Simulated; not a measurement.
# TmB2Co3, PBE +U: a self-consistent calculation at fixed positions

Program: an electronic-structure code (development build), plane waves with its own PAW datasets. The cell matches entry 1510625 of the Crystallography Open Database, at 1.037 times its volume per atom.

## Input

Lengths are in Å, energies in eV and positions fractional. Keys for the starting density, mixing and convergence are left out.

```yaml
crystal:
  lattice:
    - [5.05214218, 0.0, 0.0]
    - [-2.52607109, 4.37528065, 0.0]
    - [0.0, 0.0, 3.05598422]
  atoms:
    - { symbol: Tm, position: [0.0, 0.0, 0.0], spin: 2.0 }
    - { symbol: B, position: [0.3333, 0.6667, 0.0] }
    - { symbol: B, position: [0.6666, 0.3333, 0.0] }
    - { symbol: Co, position: [0.5, 0.0, 0.5], spin: -3.0 }
    - { symbol: Co, position: [0.5, 0.5, 0.5], spin: 3.0 }
    - { symbol: Co, position: [0.0, 0.5, 0.5], spin: -3.0 }
kpoints:
  mp_grid: { grid: [4, 4, 6], shift: [0.0, 0.0, 0.0] }
magnetization:
  spin_polarized: true
scf:
  occupations: { method: fermi_dirac }
hamiltonian:
  pseudopotentials: { kind: paw }
  xc: pbe
  hubbard:
    projectors: all-electron-ortho-atomic
    sites: [{ species: Tm, l: f, u_eff: 7.17 }]
basis:
  ecutwfc: 420
```

## Result

- Free energy: -28603.6098 eV per cell, -4767.2683 eV per atom (its zero depends on the PAW datasets)
- Energy extrapolated to zero smearing: -28603.5508 eV per cell
- Valence electrons: 80
- k-points at the start of the run: 40
- Spin: collinear
- Total spin moment of the cell: about 2.0 μB

Electrons near each atom are the smooth valence density's integral over a sphere (radii in Å: Tm 1.40, B 1.15, Co 1.39). The spheres may overlap, only waves up to 11 Å⁻¹ are summed, and the values aren't ionic charges. The spin moments are the program's own, from other spheres that don't overlap.

| Atom | Electrons | Spin moment, μB |
|---|---|---|
| Tm 1 | 20.77 | 2.02 |
| B 2 | 2.93 | 0.00 |
| B 3 | 2.93 | 0.00 |
| Co 4 | 17.22 | -0.02 |
| Co 5 | 17.22 | -0.04 |
| Co 6 | 17.22 | -0.02 |

Eigenvalues of the Hubbard occupation matrices (spin up; spin down):

- Tm 1 4f: 1.00 1.00 1.00 1.00 1.00 1.00 1.00; 0.01 0.01 1.00 1.00 1.00 1.00 1.00

Long-wave Fourier components of the smooth valence density, as its integral over the cell times exp(-iG·r), in electrons:

| h k l | d, Å | Re | Im |
|---|---|---|---|
| 1 0 0 | 4.375 | 1.95 | 0.00 |
| 1 -1 0 | 4.375 | 1.95 | 0.00 |
| 0 1 0 | 4.375 | 1.95 | 0.00 |
| 0 0 1 | 3.056 | -19.7 | 0.00 |
| 2 -1 0 | 2.526 | 4.34 | 0.00 |
| 1 1 0 | 2.526 | 4.34 | 0.00 |
| 1 -2 0 | 2.526 | 4.34 | 0.00 |
| 1 0 1 | 2.505 | 24.2 | 0.00 |
| 1 0 -1 | 2.505 | 24.2 | 0.00 |
| 1 -1 1 | 2.505 | 24.2 | 0.00 |
| 1 -1 -1 | 2.505 | 24.2 | 0.00 |
| 0 1 1 | 2.505 | 24.2 | 0.00 |
| 0 1 -1 | 2.505 | 24.2 | 0.00 |
| 2 0 0 | 2.188 | 42.5 | 0.00 |

This state isn't known to be the ground state. An open f shell has many self-consistent states, and a run often ends in a higher one.
